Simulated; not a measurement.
# La3Br3Ga, a composed functional: a self-consistent calculation at fixed positions

Program: an electronic-structure code (development build), plane waves with its own PAW datasets. The cell matches entry 1532436 of the Crystallography Open Database, at 1.048 times its volume per atom.

## Input

Lengths are in Å, energies in eV and positions fractional. Keys for the starting density, mixing and convergence are left out.

```yaml
crystal:
  lattice:
    - [6.171369, 0.0, 0.0]
    - [0.0, 6.171369, 0.0]
    - [0.0, 0.0, 6.171369]
  atoms:
    - { symbol: La, position: [0.5, 0.5, 0.0] }
    - { symbol: La, position: [0.0, 0.5, 0.5] }
    - { symbol: La, position: [0.5, 0.0, 0.5] }
    - { symbol: Br, position: [0.5, 0.0, 0.0] }
    - { symbol: Br, position: [0.0, 0.5, 0.0] }
    - { symbol: Br, position: [0.0, 0.0, 0.5] }
    - { symbol: Ga, position: [0.5, 0.5, 0.5] }
kpoints:
  mp_grid: { grid: [3, 3, 3], shift: [0.5, 0.5, 0.5] }
magnetization:
  spin_polarized: false
scf:
  occupations: { method: fermi_dirac }
  lower_state_search: "off"
hamiltonian:
  pseudopotentials: { kind: paw }
  xc: { exchange: r2scan, correlation: pbesol }
basis:
  ecutwfc: 500
```

## Result

- Free energy: -31028.8779 eV per cell, -4432.6968 eV per atom (its zero depends on the PAW datasets)
- Energy extrapolated to zero smearing: -31028.8082 eV per cell
- Valence electrons: 67
- k-points at the start of the run: 4
- Spin: not polarised

Electrons near each atom are the smooth valence density's integral over a sphere (radii in Å: La 1.40, Br 1.40, Ga 1.40). The spheres may overlap, only waves up to 11 Å⁻¹ are summed, and the values aren't ionic charges.

| Atom | Electrons |
|---|---|
| La 1 | 8.17 |
| La 2 | 8.17 |
| La 3 | 8.17 |
| Br 4 | 6.22 |
| Br 5 | 6.22 |
| Br 6 | 6.22 |
| Ga 7 | 12.15 |

Long-wave Fourier components of the smooth valence density, as its integral over the cell times exp(-iG·r), in electrons:

| h k l | d, Å | Re | Im |
|---|---|---|---|
| 0 0 1 | 6.171 | -14.6 | 0.00 |
| 0 1 0 | 6.171 | -14.6 | 0.00 |
| 1 0 0 | 6.171 | -14.6 | 0.00 |
| 0 1 1 | 4.364 | 0.05 | 0.00 |
| 0 1 -1 | 4.364 | 0.05 | 0.00 |
| 1 0 1 | 4.364 | 0.05 | 0.00 |
| 1 0 -1 | 4.364 | 0.05 | 0.00 |
| 1 1 0 | 4.364 | 0.05 | 0.00 |
| 1 -1 0 | 4.364 | 0.05 | 0.00 |
| 1 1 1 | 3.563 | -5.94 | 0.00 |
| 1 1 -1 | 3.563 | -5.94 | 0.00 |
| 1 -1 1 | 3.563 | -5.94 | 0.00 |
| 1 -1 -1 | 3.563 | -5.94 | 0.00 |
| 0 0 2 | 3.086 | 30.8 | 0.00 |

This state isn't known to be the ground state.
